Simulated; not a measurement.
# ReO6Sr2Zn, LDA: a self-consistent calculation at fixed positions

Program: an electronic-structure code (development build), plane waves with its own PAW datasets. The cell is strained, with displaced atoms. It was generated, and needn't be a real material.

## Input

Lengths are in Å, energies in eV and positions fractional. Keys for the starting density, mixing and convergence are left out.

```yaml
crystal:
  lattice:
    - [0.05531, 5.584815, 0.040049]
    - [5.655564, 0.05531, -0.010472]
    - [2.862951, 2.791327, -3.967633]
  atoms:
    - { symbol: Re, position: [0.490706, 0.463461, 0.017149] }
    - { symbol: O, position: [0.253385, 0.23044, 0.498594] }
    - { symbol: O, position: [0.752274, 0.751203, 0.492887] }
    - { symbol: O, position: [0.208709, 0.289082, 0.006853] }
    - { symbol: O, position: [0.297311, 0.774484, 0.001607] }
    - { symbol: O, position: [0.759311, 0.684778, 0.034984] }
    - { symbol: O, position: [0.702819, 0.213496, 0.016305] }
    - { symbol: Sr, position: [0.766376, 0.249994, 0.484371] }
    - { symbol: Sr, position: [0.230248, 0.752671, 0.527036] }
    - { symbol: Zn, position: [0.99105, 0.005373, 0.026837] }
kpoints:
  mp_grid: { grid: [4, 4, 5], shift: [0.0, 0.0, 0.0] }
magnetization:
  spin_polarized: false
scf:
  occupations: { method: fermi_dirac }
  lower_state_search: "off"
hamiltonian:
  pseudopotentials: { kind: paw }
  xc: lda
basis:
  ecutwfc: 420
```

## Result

- Free energy: -24080.7129 eV per cell, -2408.0713 eV per atom (its zero depends on the PAW datasets)
- Energy extrapolated to zero smearing: -24080.6224 eV per cell
- Valence electrons: 83
- k-points at the start of the run: 42
- Spin: not polarised

Electrons near each atom are the smooth valence density's integral over a sphere (radii in Å: Re 1.40, O 0.95, Sr 1.40, Zn 1.40). The spheres may overlap, only waves up to 11 Å⁻¹ are summed, and the values aren't ionic charges.

| Atom | Electrons |
|---|---|
| Re 1 | 14.45 |
| O 2 | 5.68 |
| O 3 | 5.66 |
| O 4 | 5.74 |
| O 5 | 5.62 |
| O 6 | 5.63 |
| O 7 | 5.76 |
| Sr 8 | 8.07 |
| Sr 9 | 8.05 |
| Zn 10 | 12.05 |

Long-wave Fourier components of the smooth valence density, as its integral over the cell times exp(-iG·r), in electrons:

| h k l | d, Å | Re | Im |
|---|---|---|---|
| 0 1 1 | 4.619 | -4.64 | -3.09 |
| 1 0 0 | 4.603 | -0.99 | 0.13 |
| 0 1 0 | 4.602 | -1.37 | -2.83 |
| 1 0 1 | 4.541 | -0.57 | -0.57 |
| 1 1 1 | 4.013 | 16.4 | 0.81 |
| 0 0 1 | 3.982 | 17.4 | -4.47 |
| 1 -1 0 | 3.934 | 16.4 | -1.34 |
| 1 1 0 | 2.837 | 14.5 | 0.71 |
| 0 2 1 | 2.827 | 16.6 | 1.07 |
| 1 -1 -1 | 2.817 | 14.4 | 3.96 |
| 1 1 2 | 2.816 | 14.3 | -3.29 |
| 2 0 1 | 2.792 | 17.4 | -0.72 |
| 1 -1 1 | 2.781 | 13.7 | -2.42 |
| 1 2 1 | 2.424 | 9.67 | -3.24 |

This state isn't known to be the ground state.
